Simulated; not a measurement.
# Ti2O8Ag4, r2SCAN +U: a self-consistent calculation at fixed positions

Program: an electronic-structure code (development build), plane waves with its own PAW datasets. The cell is a known structure type with other elements put in, at an estimated volume. It was generated, and needn't be a real material.

## Input

Lengths are in Å, energies in eV and positions fractional. Keys for the starting density, mixing and convergence are left out.

```yaml
crystal:
  lattice:
    - [0.0, 4.59012803, 4.59012803]
    - [4.59012803, 0.0, 4.59012803]
    - [4.59012803, 4.59012803, 0.0]
  atoms:
    - { symbol: Ti, position: [0.0, 0.0, 0.0] }
    - { symbol: Ti, position: [0.25, 0.25, 0.25] }
    - { symbol: O, position: [0.375, 0.375, 0.375] }
    - { symbol: O, position: [0.375, 0.875, 0.875] }
    - { symbol: O, position: [0.375, 0.375, 0.875] }
    - { symbol: O, position: [0.875, 0.375, 0.875] }
    - { symbol: O, position: [0.875, 0.375, 0.375] }
    - { symbol: O, position: [0.875, 0.875, 0.875] }
    - { symbol: O, position: [0.375, 0.875, 0.375] }
    - { symbol: O, position: [0.875, 0.875, 0.375] }
    - { symbol: Ag, position: [0.125, 0.625, 0.625] }
    - { symbol: Ag, position: [0.625, 0.625, 0.125] }
    - { symbol: Ag, position: [0.625, 0.125, 0.625] }
    - { symbol: Ag, position: [0.625, 0.625, 0.625] }
kpoints:
  mp_grid: { grid: [4, 4, 4], shift: [0.0, 0.0, 0.0] }
magnetization:
  spin_polarized: false
scf:
  occupations: { method: fermi_dirac }
  lower_state_search: "off"
hamiltonian:
  pseudopotentials: { kind: paw }
  xc: r2scan
  hubbard:
    projectors: all-electron-ortho-atomic
    sites: [{ species: Ti, l: d, u_eff: 1.39 }]
basis:
  ecutwfc: 500
```

## Result

- Free energy: -39966.4058 eV per cell, -2854.7433 eV per atom (its zero depends on the PAW datasets)
- Energy extrapolated to zero smearing: -39966.1939 eV per cell
- Valence electrons: 148
- k-points at the start of the run: 8
- Spin: not polarised

Electrons near each atom are the smooth valence density's integral over a sphere (radii in Å: Ti 1.40, O 0.95, Ag 1.40). The spheres may overlap, only waves up to 11 Å⁻¹ are summed, and the values aren't ionic charges.

| Atom | Electrons |
|---|---|
| Ti 1 | 11.12 |
| Ti 2 | 11.12 |
| O 3 | 5.58 |
| O 4 | 5.58 |
| O 5 | 5.58 |
| O 6 | 5.58 |
| O 7 | 5.58 |
| O 8 | 5.58 |
| O 9 | 5.58 |
| O 10 | 5.58 |
| Ag 11 | 17.93 |
| Ag 12 | 17.93 |
| Ag 13 | 17.93 |
| Ag 14 | 17.93 |

Eigenvalues of the Hubbard occupation matrices (for one spin):

- Ti 1 3d: 0.18 0.18 0.24 0.24 0.24
- Ti 2 3d: 0.18 0.18 0.24 0.24 0.24

Long-wave Fourier components of the smooth valence density, as its integral over the cell times exp(-iG·r), in electrons:

| h k l | d, Å | Re | Im |
|---|---|---|---|
| 0 0 1 | 5.300 | -13.5 | 13.5 |
| 0 1 0 | 5.300 | -13.5 | 13.5 |
| 1 0 0 | 5.300 | -13.5 | 13.5 |
| 1 1 1 | 5.300 | -13.5 | -13.5 |
| 0 1 -1 | 3.246 | 15.0 | 0.00 |
| 1 0 -1 | 3.246 | 15.0 | 0.00 |
| 1 1 2 | 3.246 | 15.0 | 0.00 |
| 1 2 1 | 3.246 | 15.0 | 0.00 |
| 1 -1 0 | 3.246 | 15.0 | 0.00 |
| 2 1 1 | 3.246 | 15.0 | 0.00 |
| 0 1 2 | 2.768 | 23.5 | 23.5 |
| 0 2 1 | 2.768 | 23.5 | 23.5 |
| 1 0 2 | 2.768 | 23.5 | 23.5 |
| 1 1 -1 | 2.768 | 23.5 | -23.5 |

This state isn't known to be the ground state.
